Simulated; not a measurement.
# Mg2Cl4, PBE: a self-consistent calculation at fixed positions

Program: an electronic-structure code (development build), plane waves with its own PAW datasets. The cell is strained, with displaced atoms. It was generated, and needn't be a real material.

## Input

Lengths are in Å, energies in eV and positions fractional. Keys for the starting density, mixing and convergence are left out.

```yaml
crystal:
  lattice:
    - [5.263367, 2.941501, 0.001179]
    - [-1.781104, 2.987658, 0.029348]
    - [-0.009639, -1.942082, 5.679454]
  atoms:
    - { symbol: Mg, position: [0.030182, 0.066765, 0.03757] }
    - { symbol: Mg, position: [0.490273, 0.537639, 0.986675] }
    - { symbol: Cl, position: [0.145981, 0.350416, 0.742813] }
    - { symbol: Cl, position: [0.617306, 0.815321, 0.739661] }
    - { symbol: Cl, position: [0.377471, 0.11395, 0.241336] }
    - { symbol: Cl, position: [0.884009, 0.670158, 0.267023] }
kpoints:
  mp_grid: { grid: [3, 5, 3], shift: [0.5, 0.5, 0.5] }
magnetization:
  spin_polarized: false
scf:
  occupations: { method: fermi_dirac }
  lower_state_search: "off"
hamiltonian:
  pseudopotentials: { kind: paw }
  xc: pbe
basis:
  ecutwfc: 420
```

## Result

- Free energy: -8175.6719 eV per cell, -1362.6120 eV per atom (its zero depends on the PAW datasets)
- Energy extrapolated to zero smearing: -8175.6719 eV per cell
- Valence electrons: 48
- k-points at the start of the run: 23
- Spin: not polarised

Electrons near each atom are the smooth valence density's integral over a sphere (radii in Å: Mg 1.40, Cl 1.28). The spheres may overlap, only waves up to 11 Å⁻¹ are summed, and the values aren't ionic charges.

| Atom | Electrons |
|---|---|
| Mg 1 | 9.21 |
| Mg 2 | 9.37 |
| Cl 3 | 6.30 |
| Cl 4 | 6.30 |
| Cl 5 | 6.36 |
| Cl 6 | 6.29 |

Long-wave Fourier components of the smooth valence density, as its integral over the cell times exp(-iG·r), in electrons:

| h k l | d, Å | Re | Im |
|---|---|---|---|
| 1 0 0 | 5.936 | -0.77 | -3.09 |
| 0 0 1 | 5.694 | 16.2 | -1.19 |
| 1 0 -1 | 4.518 | -1.01 | 0.80 |
| 1 0 1 | 3.794 | -0.67 | -5.68 |
| 0 1 0 | 3.341 | -0.11 | 0.11 |
| 0 1 -1 | 3.309 | 0.20 | 2.28 |
| 1 -1 0 | 3.009 | 16.3 | 3.48 |
| 2 0 0 | 2.968 | 13.4 | -1.62 |
| 1 1 -1 | 2.924 | 11.2 | -4.50 |
| 1 -1 1 | 2.858 | 0.42 | 3.94 |
| 0 0 2 | 2.847 | -0.01 | -2.39 |
| 2 0 -1 | 2.841 | 0.81 | 0.47 |
| 1 1 0 | 2.823 | -0.07 | -5.73 |
| 1 0 -2 | 2.760 | 0.70 | 2.32 |

This state isn't known to be the ground state.
